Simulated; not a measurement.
# Si16Pr8, a composed functional: a self-consistent calculation at fixed positions

Program: an electronic-structure code (development build), plane waves with its own PAW datasets. The cell is a slab in vacuum. It was generated, and needn't be a real material.

## Input

Lengths are in Å, energies in eV and positions fractional. Keys for the starting density, mixing and convergence are left out.

```yaml
crystal:
  lattice:
    - [4.185879, 0.0, 0.0]
    - [0.012178, -4.169154, 0.0]
    - [0.0, 0.0, 43.25727043]
  atoms:
    - { symbol: Si, position: [0.70718, 0.719309, 0.27592936] }
    - { symbol: Si, position: [0.230926, 0.201739, 0.43538062] }
    - { symbol: Si, position: [0.707519, 0.752193, 0.59382789] }
    - { symbol: Si, position: [0.203255, 0.254204, 0.75028653] }
    - { symbol: Si, position: [0.717361, 0.220039, 0.19649876] }
    - { symbol: Si, position: [0.220283, 0.704668, 0.35391648] }
    - { symbol: Si, position: [0.718679, 0.269036, 0.5105539] }
    - { symbol: Si, position: [0.215969, 0.767376, 0.67111662] }
    - { symbol: Si, position: [0.215929, 0.722059, 0.30155341] }
    - { symbol: Si, position: [0.720207, 0.244745, 0.4606568] }
    - { symbol: Si, position: [0.230134, 0.75683, 0.6179979] }
    - { symbol: Si, position: [0.718623, 0.28156, 0.77558824] }
    - { symbol: Si, position: [0.725574, 0.711587, 0.22437565] }
    - { symbol: Si, position: [0.200027, 0.221283, 0.3839599] }
    - { symbol: Si, position: [0.726643, 0.748636, 0.5402609] }
    - { symbol: Si, position: [0.215057, 0.252617, 0.69887637] }
    - { symbol: Pr, position: [0.234948, 0.231978, 0.24935415] }
    - { symbol: Pr, position: [0.735112, 0.721722, 0.40758388] }
    - { symbol: Pr, position: [0.224546, 0.267892, 0.56582946] }
    - { symbol: Pr, position: [0.70898, 0.768425, 0.72320051] }
    - { symbol: Pr, position: [0.723339, 0.224917, 0.32944527] }
    - { symbol: Pr, position: [0.188266, 0.756791, 0.48825979] }
    - { symbol: Pr, position: [0.714151, 0.251102, 0.64408256] }
    - { symbol: Pr, position: [0.209197, 0.767246, 0.80350124] }
kpoints:
  mp_grid: { grid: [4, 4, 1], shift: [0.0, 0.5, 0.0] }
magnetization:
  spin_polarized: false
scf:
  occupations: { method: fermi_dirac }
  lower_state_search: "off"
hamiltonian:
  pseudopotentials: { kind: paw }
  xc: { exchange: { pbe: 0.81, rpbe: 0.19 }, correlation: lda }
efield:
  axis: 3
  dipole_correction: true
basis:
  ecutwfc: 420
```

## Result

- Free energy: -66445.0299 eV per cell, -2768.5429 eV per atom (its zero depends on the PAW datasets)
- Energy extrapolated to zero smearing: -66443.4071 eV per cell
- Valence electrons: 168
- k-points at the start of the run: 8
- Spin: not polarised

Electrons near each atom are the smooth valence density's integral over a sphere (radii in Å: Si 1.40, Pr 1.40). The spheres may overlap, only waves up to 11 Å⁻¹ are summed, and the values aren't ionic charges.

| Atom | Electrons |
|---|---|
| Si 1 | 3.73 |
| Si 2 | 3.72 |
| Si 3 | 3.72 |
| Si 4 | 3.72 |
| Si 5 | 3.15 |
| Si 6 | 3.63 |
| Si 7 | 3.73 |
| Si 8 | 3.65 |
| Si 9 | 3.69 |
| Si 10 | 3.78 |
| Si 11 | 3.73 |
| Si 12 | 3.49 |
| Si 13 | 3.57 |
| Si 14 | 3.66 |
| Si 15 | 3.62 |
| Si 16 | 3.70 |
| Pr 17 | 10.50 |
| Pr 18 | 10.52 |
| Pr 19 | 10.51 |
| Pr 20 | 10.52 |
| Pr 21 | 10.51 |
| Pr 22 | 10.54 |
| Pr 23 | 10.52 |
| Pr 24 | 10.44 |

Long-wave Fourier components of the smooth valence density, as its integral over the cell times exp(-iG·r), in electrons:

| h k l | d, Å | Re | Im |
|---|---|---|---|
| 0 0 1 | 43.257 | -77.0 | 5.61 |
| 0 0 2 | 21.629 | -30.2 | 4.09 |
| 0 0 3 | 14.419 | 8.30 | -1.67 |
| 0 0 4 | 10.814 | 19.0 | -6.07 |
| 0 0 5 | 8.652 | 6.95 | -3.04 |
| 0 0 6 | 7.210 | -6.66 | 3.77 |
| 0 0 7 | 6.180 | -8.57 | 6.65 |
| 0 0 8 | 5.407 | 0.06 | 1.74 |
| 0 0 9 | 4.806 | 2.08 | -7.18 |
| 0 0 10 | 4.326 | 2.86 | -9.50 |
| 1 0 0 | 4.186 | 1.32 | 0.56 |
| 0 1 0 | 4.169 | 1.07 | -0.17 |
| 1 0 1 | 4.166 | 2.28 | -2.35 |
| 1 0 -1 | 4.166 | -4.50 | -3.26 |

This state isn't known to be the ground state.
